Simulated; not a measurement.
# AuCe3O6, PBEsol: a self-consistent calculation at fixed positions

Program: an electronic-structure code (development build), plane waves with its own PAW datasets. The cell is a known structure type with other elements put in, at an estimated volume. It was generated, and needn't be a real material.

## Input

Lengths are in Å, energies in eV and positions fractional. Keys for the starting density, mixing and convergence are left out.

```yaml
crystal:
  lattice:
    - [3.654439, 0.0, 0.0]
    - [-0.087925, 5.541779, 0.0]
    - [-1.564027, -0.126857, 6.797166]
  atoms:
    - { symbol: Au, position: [0.0, 0.0, 0.0] }
    - { symbol: Ce, position: [0.388, 0.478, 0.2379] }
    - { symbol: Ce, position: [0.612, 0.522, 0.7621] }
    - { symbol: O, position: [0.162, 0.303, 0.885] }
    - { symbol: O, position: [0.838, 0.697, 0.115] }
    - { symbol: O, position: [0.484, 0.741, 0.478] }
    - { symbol: O, position: [0.516, 0.259, 0.522] }
    - { symbol: O, position: [0.13, 0.797, 0.793] }
    - { symbol: O, position: [0.87, 0.203, 0.207] }
    - { symbol: Ce, position: [0.0, 0.0, 0.5] }
kpoints:
  mp_grid: { grid: [5, 3, 3], shift: [0.0, 0.0, 0.5] }
magnetization:
  spin_polarized: false
scf:
  occupations: { method: fermi_dirac }
  lower_state_search: "off"
hamiltonian:
  pseudopotentials: { kind: paw }
  xc: pbesol
basis:
  ecutwfc: 420
```

## Result

- Free energy: -35837.8038 eV per cell, -3583.7804 eV per atom (its zero depends on the PAW datasets)
- Energy extrapolated to zero smearing: -35837.5547 eV per cell
- Valence electrons: 91
- k-points at the start of the run: 23
- Spin: not polarised

Electrons near each atom are the smooth valence density's integral over a sphere (radii in Å: Au 1.40, Ce 1.40, O 0.95). The spheres may overlap, only waves up to 11 Å⁻¹ are summed, and the values aren't ionic charges.

| Atom | Electrons |
|---|---|
| Au 1 | 18.42 |
| Ce 2 | 9.57 |
| Ce 3 | 9.57 |
| O 4 | 5.68 |
| O 5 | 5.68 |
| O 6 | 5.75 |
| O 7 | 5.75 |
| O 8 | 5.73 |
| O 9 | 5.73 |
| Ce 10 | 9.53 |

Long-wave Fourier components of the smooth valence density, as its integral over the cell times exp(-iG·r), in electrons:

| h k l | d, Å | Re | Im |
|---|---|---|---|
| 0 0 1 | 6.797 | 9.15 | 0.00 |
| 0 1 0 | 5.541 | 6.55 | 0.00 |
| 0 1 -1 | 4.335 | 8.90 | 0.00 |
| 0 1 1 | 4.256 | 1.52 | 0.00 |
| 1 0 0 | 3.561 | 12.1 | 0.00 |
| 1 0 -1 | 3.493 | 17.1 | 0.00 |
| 0 0 2 | 3.399 | 9.59 | 0.00 |
| 1 -1 0 | 3.023 | 25.0 | 0.00 |
| 1 1 0 | 2.969 | 22.7 | 0.00 |
| 1 -1 -1 | 2.968 | 1.93 | 0.00 |
| 1 1 -1 | 2.942 | -1.31 | 0.00 |
| 0 1 -2 | 2.921 | 20.1 | 0.00 |
| 1 0 1 | 2.898 | 25.4 | 0.00 |
| 0 1 2 | 2.873 | 22.3 | 0.00 |

This state isn't known to be the ground state.
